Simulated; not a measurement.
# GeRbI3, a composed functional: a self-consistent calculation at fixed positions

Program: an electronic-structure code (development build), plane waves with its own PAW datasets. The cell matches entry 1535399 of the Crystallography Open Database, at 1.015 times its volume per atom.

## Input

Lengths are in Å, energies in eV and positions fractional. Keys for the starting density, mixing and convergence are left out.

```yaml
crystal:
  lattice:
    - [6.02347605, 0.0, 0.0]
    - [0.0, 6.02347605, 0.0]
    - [0.0, 0.0, 6.02347605]
  atoms:
    - { symbol: Ge, position: [0.0, 0.0, 0.0] }
    - { symbol: Rb, position: [0.5, 0.5, 0.5] }
    - { symbol: I, position: [0.5, 0.0, 0.0] }
    - { symbol: I, position: [0.0, 0.5, 0.0] }
    - { symbol: I, position: [0.0, 0.0, 0.5] }
kpoints:
  mp_grid: { grid: [3, 3, 3], shift: [0.0, 0.0, 0.0] }
magnetization:
  spin_polarized: false
scf:
  occupations: { method: fermi_dirac }
  lower_state_search: "off"
hamiltonian:
  pseudopotentials: { kind: paw }
  xc: { exchange: { rpw86: 0.27, rpbe: 0.73 }, correlation: lyp }
basis:
  ecutwfc: 420
```

## Result

- Free energy: -30182.7781 eV per cell, -6036.5556 eV per atom (its zero depends on the PAW datasets)
- Energy extrapolated to zero smearing: -30182.7781 eV per cell
- Valence electrons: 74
- k-points at the start of the run: 4
- Spin: not polarised

Electrons near each atom are the smooth valence density's integral over a sphere (radii in Å: Ge 1.40, Rb 1.40, I 1.40). The spheres may overlap, only waves up to 11 Å⁻¹ are summed, and the values aren't ionic charges.

| Atom | Electrons |
|---|---|
| Ge 1 | 12.46 |
| Rb 2 | 7.41 |
| I 3 | 15.08 |
| I 4 | 15.08 |
| I 5 | 15.08 |

Long-wave Fourier components of the smooth valence density, as the integral over the cell of the density times exp(-iG·r), in electrons:

| h k l | d, Å | Re | Im |
|---|---|---|---|
| 0 0 1 | 6.024 | 20.0 | 0.00 |
| 0 1 0 | 6.024 | 20.0 | 0.00 |
| 1 0 0 | 6.024 | 20.0 | 0.00 |
| 0 1 1 | 4.259 | 4.01 | 0.00 |
| 0 1 -1 | 4.259 | 4.01 | 0.00 |
| 1 0 1 | 4.259 | 4.01 | 0.00 |
| 1 0 -1 | 4.259 | 4.01 | 0.00 |
| 1 1 0 | 4.259 | 4.01 | 0.00 |
| 1 -1 0 | 4.259 | 4.01 | 0.00 |
| 1 1 1 | 3.478 | -28.7 | 0.00 |
| 1 1 -1 | 3.478 | -28.7 | 0.00 |
| 1 -1 1 | 3.478 | -28.7 | 0.00 |
| 1 -1 -1 | 3.478 | -28.7 | 0.00 |
| 0 0 2 | 3.012 | 44.2 | 0.00 |

This state isn't known to be the ground state.
